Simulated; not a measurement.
# Ho7Bi7, PBE: a self-consistent calculation at fixed positions

Program: an electronic-structure code (development build), plane waves with its own PAW datasets. The cell is a slab in vacuum. It was generated, and needn't be a real material.

## Input

Lengths are in Å, energies in eV and positions fractional. Keys for the starting density, mixing and convergence are left out.

```yaml
crystal:
  lattice:
    - [4.319117, 0.0, 0.0]
    - [0.006342, 6.232847, 0.0]
    - [0.0, 0.0, 25.879491]
  atoms:
    - { symbol: Ho, position: [0.767314, 0.289227, 0.042411] }
    - { symbol: Ho, position: [0.230016, 0.697432, 0.126756] }
    - { symbol: Ho, position: [0.773665, 0.251806, 0.210718] }
    - { symbol: Ho, position: [0.192842, 0.782838, 0.291847] }
    - { symbol: Ho, position: [0.758387, 0.23714, 0.380081] }
    - { symbol: Ho, position: [0.254088, 0.770456, 0.459823] }
    - { symbol: Ho, position: [0.747697, 0.244597, 0.545356] }
    - { symbol: Bi, position: [0.706582, 0.791683, 0.042001] }
    - { symbol: Bi, position: [0.283296, 0.198415, 0.128324] }
    - { symbol: Bi, position: [0.7408, 0.720622, 0.211656] }
    - { symbol: Bi, position: [0.183671, 0.21916, 0.29437] }
    - { symbol: Bi, position: [0.744954, 0.734344, 0.377702] }
    - { symbol: Bi, position: [0.3048, 0.238358, 0.462503] }
    - { symbol: Bi, position: [0.801954, 0.726746, 0.545546] }
kpoints:
  mp_grid: { grid: [4, 3, 1], shift: [0.0, 0.0, 0.0] }
magnetization:
  spin_polarized: false
scf:
  occupations: { method: fermi_dirac }
  lower_state_search: "off"
hamiltonian:
  pseudopotentials: { kind: paw }
  xc: pbe
basis:
  ecutwfc: 420
```

## Result

- Free energy: -166001.0779 eV per cell, -11857.2198 eV per atom (its zero depends on the PAW datasets)
- Energy extrapolated to zero smearing: -165998.6693 eV per cell
- Valence electrons: 252
- k-points at the start of the run: 7
- Spin: not polarised

Electrons near each atom are the smooth valence density's integral over a sphere (radii in Å: Ho 1.40, Bi 1.40). The spheres may overlap, only waves up to 11 Å⁻¹ are summed, and the values aren't ionic charges.

| Atom | Electrons |
|---|---|
| Ho 1 | 18.91 |
| Ho 2 | 18.97 |
| Ho 3 | 19.03 |
| Ho 4 | 19.06 |
| Ho 5 | 19.00 |
| Ho 6 | 19.00 |
| Ho 7 | 18.95 |
| Bi 8 | 12.95 |
| Bi 9 | 13.08 |
| Bi 10 | 13.12 |
| Bi 11 | 13.16 |
| Bi 12 | 13.09 |
| Bi 13 | 13.15 |
| Bi 14 | 12.96 |

Long-wave Fourier components of the smooth valence density, as its integral over the cell times exp(-iG·r), in electrons:

| h k l | d, Å | Re | Im |
|---|---|---|---|
| 0 0 1 | 25.880 | -36.3 | -127 |
| 0 0 2 | 12.940 | 30.1 | -18.5 |
| 0 0 3 | 8.627 | -24.5 | -21.2 |
| 0 0 4 | 6.470 | 15.7 | -26.5 |
| 0 1 0 | 6.233 | 2.91 | -6.07 |
| 0 1 1 | 6.060 | -5.73 | -2.89 |
| 0 1 -1 | 6.060 | -8.18 | 3.43 |
| 0 1 2 | 5.615 | -5.42 | 4.07 |
| 0 1 -2 | 5.615 | 1.09 | -14.6 |
| 0 0 5 | 5.176 | -4.19 | -3.55 |
| 0 1 3 | 5.052 | 8.27 | -1.14 |
| 0 1 -3 | 5.052 | 1.57 | -3.92 |
| 0 1 4 | 4.489 | -0.53 | -4.27 |
| 0 1 -4 | 4.489 | 8.01 | -0.20 |

This state isn't known to be the ground state.
